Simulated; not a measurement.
# Ru3LuB2, a composed functional: a self-consistent calculation at fixed positions

Program: an electronic-structure code (development build), plane waves with its own PAW datasets. The cell is strained, with displaced atoms. It was generated, and needn't be a real material.

## Input

Lengths are in Å, energies in eV and positions fractional. Keys for the starting density, mixing and convergence are left out.

```yaml
crystal:
  lattice:
    - [2.711161, 4.760037, 0.006359]
    - [-2.741077, 4.777309, -0.008179]
    - [0.008062, -0.000583, 3.037151]
  atoms:
    - { symbol: Ru, position: [0.496452, 0.504102, 0.513418] }
    - { symbol: Ru, position: [0.513324, 0.995975, 0.505943] }
    - { symbol: Ru, position: [0.994259, 0.519401, 0.488912] }
    - { symbol: Lu, position: [0.924882, 0.066605, 0.990839] }
    - { symbol: B, position: [0.350274, 0.301092, 0.032353] }
    - { symbol: B, position: [0.689425, 0.61875, 0.993923] }
kpoints:
  mp_grid: { grid: [2, 2, 4], shift: [0, 0, 0] }
magnetization:
  spin_polarized: false
scf:
  occupations: { method: gaussian, width: 0.0425 }
hamiltonian:
  pseudopotentials: { kind: paw }
  xc: { exchange: pbesol, correlation: pbesol, exx: { coeff: 0.114 } }
basis:
  ecutwfc: 420
```

## Result

The hybrid ran on the mesh above. Its free energy and density were then corrected to a 4×4×6 mesh, by adding the change that a PBEsol run showed between the two meshes.

- Free energy: -32409.7699 eV per cell, -5401.6283 eV per atom (its zero depends on the PAW datasets)
- Valence electrons: 79
- k-points at the start of the run: 12
- Spin: not polarised

Electrons near each atom are the smooth valence density's integral over a sphere (radii in Å: Ru 1.40, Lu 1.40, B 1.15). The spheres may overlap, only waves up to 11 Å⁻¹ are summed, and the values aren't ionic charges.

| Atom | Electrons |
|---|---|
| Ru 1 | 15.59 |
| Ru 2 | 15.54 |
| Ru 3 | 15.55 |
| Lu 4 | 23.03 |
| B 5 | 3.15 |
| B 6 | 3.23 |

Long-wave Fourier components of the smooth valence density, as its integral over the cell times exp(-iG·r), in electrons:

| h k l | d, Å | Re | Im |
|---|---|---|---|
| 1 1 0 | 4.769 | 6.07 | 2.69 |
| 0 1 0 | 4.746 | 4.08 | -6.95 |
| 1 0 0 | 4.721 | 3.72 | 11.1 |
| 0 0 1 | 3.037 | -9.16 | 1.26 |
| 1 2 0 | 2.754 | 8.16 | -6.14 |
| 2 1 0 | 2.739 | 7.30 | 7.20 |
| 1 -1 0 | 2.726 | 3.49 | 11.7 |
| 0 1 -1 | 2.564 | 21.0 | -8.97 |
| 1 1 -1 | 2.562 | 22.5 | -2.45 |
| 1 1 1 | 2.561 | 22.9 | 1.50 |
| 1 0 1 | 2.559 | 20.3 | 5.68 |
| 0 1 1 | 2.553 | 21.3 | -6.87 |
| 1 0 -1 | 2.549 | 21.5 | 6.98 |
| 2 2 0 | 2.384 | 35.9 | -0.88 |

This state isn't known to be the ground state.
